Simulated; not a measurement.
# TmV, r2SCAN: a self-consistent calculation at fixed positions

Program: an electronic-structure code (development build), plane waves with its own PAW datasets. The cell is a known structure type with other elements put in, at an estimated volume. It was generated, and needn't be a real material.

## Input

Lengths are in Å, energies in eV and positions fractional. Keys for the starting density, mixing and convergence are left out.

```yaml
crystal:
  lattice:
    - [3.707116, 0.0, 0.0]
    - [0.0, 3.707116, 0.0]
    - [0.0, 0.0, 3.707116]
  atoms:
    - { symbol: Tm, position: [0.0, 0.0, 0.0] }
    - { symbol: V, position: [0.5, 0.5, 0.5] }
kpoints:
  mp_grid: { grid: [5, 5, 5], shift: [0.0, 0.0, 0.0] }
magnetization:
  spin_polarized: false
scf:
  occupations: { method: gaussian, width: 0.0929 }
  lower_state_search: standard
hamiltonian:
  pseudopotentials: { kind: paw }
  xc: r2scan
basis:
  ecutwfc: 500
```

## Result

- Free energy: -15836.8976 eV per cell, -7918.4488 eV per atom (its zero depends on the PAW datasets)
- Energy extrapolated to zero smearing: -15836.8798 eV per cell
- Valence electrons: 36
- k-points at the start of the run: 10
- Spin: not polarised

Electrons near each atom are the smooth valence density's integral over a sphere (radii in Å: Tm 1.40, V 1.40). The spheres may overlap, only waves up to 11 Å⁻¹ are summed, and the values aren't ionic charges.

| Atom | Electrons |
|---|---|
| Tm 1 | 20.90 |
| V 2 | 11.72 |

Long-wave Fourier components of the smooth valence density, as its integral over the cell times exp(-iG·r), in electrons:

| h k l | d, Å | Re | Im |
|---|---|---|---|
| 0 0 1 | 3.707 | 8.06 | 0.00 |
| 0 1 0 | 3.707 | 8.06 | 0.00 |
| 1 0 0 | 3.707 | 8.06 | 0.00 |
| 0 1 1 | 2.621 | 21.9 | 0.00 |
| 0 1 -1 | 2.621 | 21.9 | 0.00 |
| 1 0 1 | 2.621 | 21.9 | 0.00 |
| 1 0 -1 | 2.621 | 21.9 | 0.00 |
| 1 1 0 | 2.621 | 21.9 | 0.00 |
| 1 -1 0 | 2.621 | 21.9 | 0.00 |
| 1 1 1 | 2.140 | 6.32 | 0.00 |
| 1 1 -1 | 2.140 | 6.32 | 0.00 |
| 1 -1 1 | 2.140 | 6.32 | 0.00 |
| 1 -1 -1 | 2.140 | 6.32 | 0.00 |
| 0 0 2 | 1.854 | 16.1 | 0.00 |

This state isn't known to be the ground state.
